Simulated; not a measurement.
# MgCl2, PBE: a self-consistent calculation at fixed positions

Program: an electronic-structure code (development build), plane waves with its own PAW datasets. The cell matches entry 9009129 of the Crystallography Open Database, at 0.976 times its volume per atom.

## Input

Lengths are in Å, energies in eV and positions fractional. Keys for the starting density, mixing and convergence are left out.

```yaml
crystal:
  lattice:
    - [3.56713, 0.0, 0.0]
    - [-1.783565, 3.089228, 0.0]
    - [0.0, -2.059482, 5.81593]
  atoms:
    - { symbol: Mg, position: [0.0, 0.0, 0.0], spin: 0.3333 }
    - { symbol: Cl, position: [0.25, 0.5, 0.75], spin: 0.3333 }
    - { symbol: Cl, position: [0.75, 0.5, 0.25], spin: 0.3333 }
kpoints:
  mp_grid: { grid: [6, 6, 3], shift: [0.0, 0.0, 0.0] }
magnetization:
  spin_polarized: true
scf:
  occupations: { method: fermi_dirac, width: 0.0491 }
hamiltonian:
  pseudopotentials: { kind: paw }
  xc: pbe
basis:
  ecutwfc: 420
total_charge: 1.0
```

## Result

- Free energy: -4090.4503 eV per cell, -1363.4834 eV per atom (its zero depends on the PAW datasets)
- Energy extrapolated to zero smearing: -4090.4348 eV per cell
- Valence electrons: 23
- k-points at the start of the run: 34
- Spin: collinear
- Total spin moment of the cell: about 0.9 μB

Electrons near each atom are the smooth valence density's integral over a sphere (radii in Å: Mg 1.40, Cl 1.28). The spheres may overlap, only waves up to 11 Å⁻¹ are summed, and the values aren't ionic charges. The spin moments are the program's own, from other spheres that don't overlap.

| Atom | Electrons | Spin moment, μB |
|---|---|---|
| Mg 1 | 8.89 | 0.00 |
| Cl 2 | 5.98 | 0.38 |
| Cl 3 | 5.98 | 0.38 |

Long-wave Fourier components of the smooth valence density, as its integral over the cell times exp(-iG·r), in electrons:

| h k l | d, Å | Re | Im |
|---|---|---|---|
| 0 0 1 | 5.816 | 8.67 | 0.00 |
| 1 0 0 | 3.042 | 7.03 | 0.00 |
| 0 1 -1 | 3.042 | 7.03 | 0.00 |
| 1 -1 0 | 3.042 | 7.03 | 0.00 |
| 1 0 -1 | 2.912 | 0.43 | 0.00 |
| 0 1 0 | 2.912 | 0.43 | 0.00 |
| 1 -1 1 | 2.912 | 0.43 | 0.00 |
| 0 0 2 | 2.908 | 0.45 | 0.00 |
| 0 1 -2 | 2.521 | 11.6 | 0.00 |
| 1 0 1 | 2.521 | 11.6 | 0.00 |
| 1 -1 -1 | 2.521 | 11.6 | 0.00 |
| 0 1 1 | 2.313 | 6.10 | 0.00 |
| 1 0 -2 | 2.313 | 6.10 | 0.00 |
| 1 -1 2 | 2.313 | 6.10 | 0.00 |

This state isn't known to be the ground state.
